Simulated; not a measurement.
# Pt4Sb8, PBEsol: a self-consistent calculation at fixed positions

Program: an electronic-structure code (development build), plane waves with its own PAW datasets. The cell is disordered. It was generated, and needn't be a real material.

## Input

Lengths are in Å, energies in eV and positions fractional. Keys for the starting density, mixing and convergence are left out.

```yaml
crystal:
  lattice:
    - [7.259609, 0.367043, 0.179683]
    - [-0.607847, 6.668925, 0.22159]
    - [0.663466, 0.320411, 5.885772]
  atoms:
    - { symbol: Pt, position: [0.081634, 0.009541, 0.78362] }
    - { symbol: Pt, position: [0.331441, 0.938017, 0.221111] }
    - { symbol: Pt, position: [0.003163, 0.149391, 0.227887] }
    - { symbol: Pt, position: [0.697569, 0.861188, 0.307263] }
    - { symbol: Sb, position: [0.230473, 0.39973, 0.812602] }
    - { symbol: Sb, position: [0.061315, 0.682021, 0.519887] }
    - { symbol: Sb, position: [0.770863, 0.592684, 0.907557] }
    - { symbol: Sb, position: [0.717429, 0.157831, 0.922953] }
    - { symbol: Sb, position: [0.311393, 0.427727, 0.271244] }
    - { symbol: Sb, position: [0.488074, 0.152489, 0.557772] }
    - { symbol: Sb, position: [0.766218, 0.450673, 0.382702] }
    - { symbol: Sb, position: [0.436196, 0.7701, 0.795956] }
kpoints:
  mp_grid: { grid: [3, 3, 3], shift: [0.5, 0.5, 0.5] }
magnetization:
  spin_polarized: false
scf:
  occupations: { method: fermi_dirac }
  lower_state_search: "off"
hamiltonian:
  pseudopotentials: { kind: paw }
  xc: pbesol
basis:
  ecutwfc: 420
```

## Result

- Free energy: -100796.4050 eV per cell, -8399.7004 eV per atom (its zero depends on the PAW datasets)
- Energy extrapolated to zero smearing: -100796.2962 eV per cell
- Valence electrons: 192
- k-points at the start of the run: 14
- Spin: not polarised

Electrons near each atom are the smooth valence density's integral over a sphere (radii in Å: Pt 1.40, Sb 1.40). The spheres may overlap, only waves up to 11 Å⁻¹ are summed, and the values aren't ionic charges.

| Atom | Electrons |
|---|---|
| Pt 1 | 16.78 |
| Pt 2 | 16.80 |
| Pt 3 | 16.80 |
| Pt 4 | 16.82 |
| Sb 5 | 13.16 |
| Sb 6 | 13.13 |
| Sb 7 | 13.09 |
| Sb 8 | 13.01 |
| Sb 9 | 13.07 |
| Sb 10 | 13.20 |
| Sb 11 | 13.15 |
| Sb 12 | 13.09 |

Long-wave Fourier components of the smooth valence density, as its integral over the cell times exp(-iG·r), in electrons:

| h k l | d, Å | Re | Im |
|---|---|---|---|
| 1 0 0 | 7.191 | 1.11 | -4.40 |
| 0 1 0 | 6.672 | 16.0 | -2.54 |
| 0 0 1 | 5.854 | -2.45 | -8.52 |
| 1 -1 0 | 5.020 | 1.60 | 1.76 |
| 1 0 1 | 4.894 | 10.1 | 4.39 |
| 1 1 0 | 4.772 | -5.25 | -11.4 |
| 0 1 1 | 4.593 | 1.78 | -11.8 |
| 1 0 -1 | 4.253 | -6.58 | 2.30 |
| 0 1 -1 | 4.230 | 9.33 | 0.69 |
| 1 1 1 | 4.013 | 2.20 | -10.1 |
| 1 -1 1 | 3.883 | 19.0 | 15.5 |
| 1 -1 -1 | 3.743 | 0.41 | 20.6 |
| 2 0 0 | 3.596 | -19.0 | -1.22 |
| 1 1 -1 | 3.448 | 19.2 | -25.8 |

This state isn't known to be the ground state.
